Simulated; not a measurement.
# Pb4Cr4Ba2, BLYP: a self-consistent calculation at fixed positions

Program: an electronic-structure code (development build), plane waves with its own PAW datasets. The cell is a known structure type with other elements put in, at an estimated volume. It was generated, and needn't be a real material.

## Input

Lengths are in Å, energies in eV and positions fractional. Keys for the starting density, mixing and convergence are left out.

```yaml
crystal:
  lattice:
    - [4.96292097, 0.0, 0.0]
    - [0.0, 4.96292097, 0.0]
    - [0.0, 0.0, 12.02019554]
  atoms:
    - { symbol: Pb, position: [0.0, 0.5, 0.867] }
    - { symbol: Pb, position: [0.5, 0.0, 0.133] }
    - { symbol: Cr, position: [0.0, 0.0, 0.0] }
    - { symbol: Cr, position: [0.5, 0.5, 0.0] }
    - { symbol: Cr, position: [0.0, 0.5, 0.631] }
    - { symbol: Cr, position: [0.5, 0.0, 0.369] }
    - { symbol: Ba, position: [0.0, 0.5, 0.253] }
    - { symbol: Ba, position: [0.5, 0.0, 0.747] }
    - { symbol: Pb, position: [0.0, 0.0, 0.5] }
    - { symbol: Pb, position: [0.5, 0.5, 0.5] }
kpoints:
  mp_grid: { grid: [4, 4, 2], shift: [0.5, 0.5, 0.5] }
magnetization:
  spin_polarized: false
scf:
  occupations: { method: gaussian, width: 0.2981 }
  lower_state_search: "off"
hamiltonian:
  pseudopotentials: { kind: paw }
  xc: blyp
basis:
  ecutwfc: 420
```

## Result

- Free energy: -73206.4567 eV per cell, -7320.6457 eV per atom (its zero depends on the PAW datasets)
- Energy extrapolated to zero smearing: -73205.7239 eV per cell
- Valence electrons: 132
- k-points at the start of the run: 3
- Spin: not polarised

Electrons near each atom are the smooth valence density's integral over a sphere (radii in Å: Pb 1.40, Cr 1.40, Ba 1.40). The spheres may overlap, only waves up to 11 Å⁻¹ are summed, and the values aren't ionic charges.

| Atom | Electrons |
|---|---|
| Pb 1 | 12.17 |
| Pb 2 | 12.17 |
| Cr 3 | 12.87 |
| Cr 4 | 12.87 |
| Cr 5 | 13.02 |
| Cr 6 | 13.02 |
| Ba 7 | 7.35 |
| Ba 8 | 7.35 |
| Pb 9 | 12.13 |
| Pb 10 | 12.13 |

Long-wave Fourier components of the smooth valence density, as its integral over the cell times exp(-iG·r), in electrons:

| h k l | d, Å | Re | Im |
|---|---|---|---|
| 0 0 1 | 12.020 | -0.43 | 0.00 |
| 0 0 2 | 6.010 | 29.7 | 0.00 |
| 0 1 1 | 4.587 | 0.00 | -20.7 |
| 0 1 -1 | 4.587 | 0.00 | 20.7 |
| 1 0 1 | 4.587 | 0.00 | 20.7 |
| 1 0 -1 | 4.587 | 0.00 | -20.7 |
| 0 0 3 | 4.007 | 4.98 | 0.00 |
| 0 1 2 | 3.827 | 0.00 | 2.53 |
| 0 1 -2 | 3.827 | 0.00 | -2.53 |
| 1 0 2 | 3.827 | 0.00 | -2.53 |
| 1 0 -2 | 3.827 | 0.00 | 2.53 |
| 1 1 0 | 3.509 | -8.77 | 0.00 |
| 1 -1 0 | 3.509 | -8.77 | 0.00 |
| 1 1 1 | 3.369 | 5.81 | 0.00 |

This state isn't known to be the ground state.
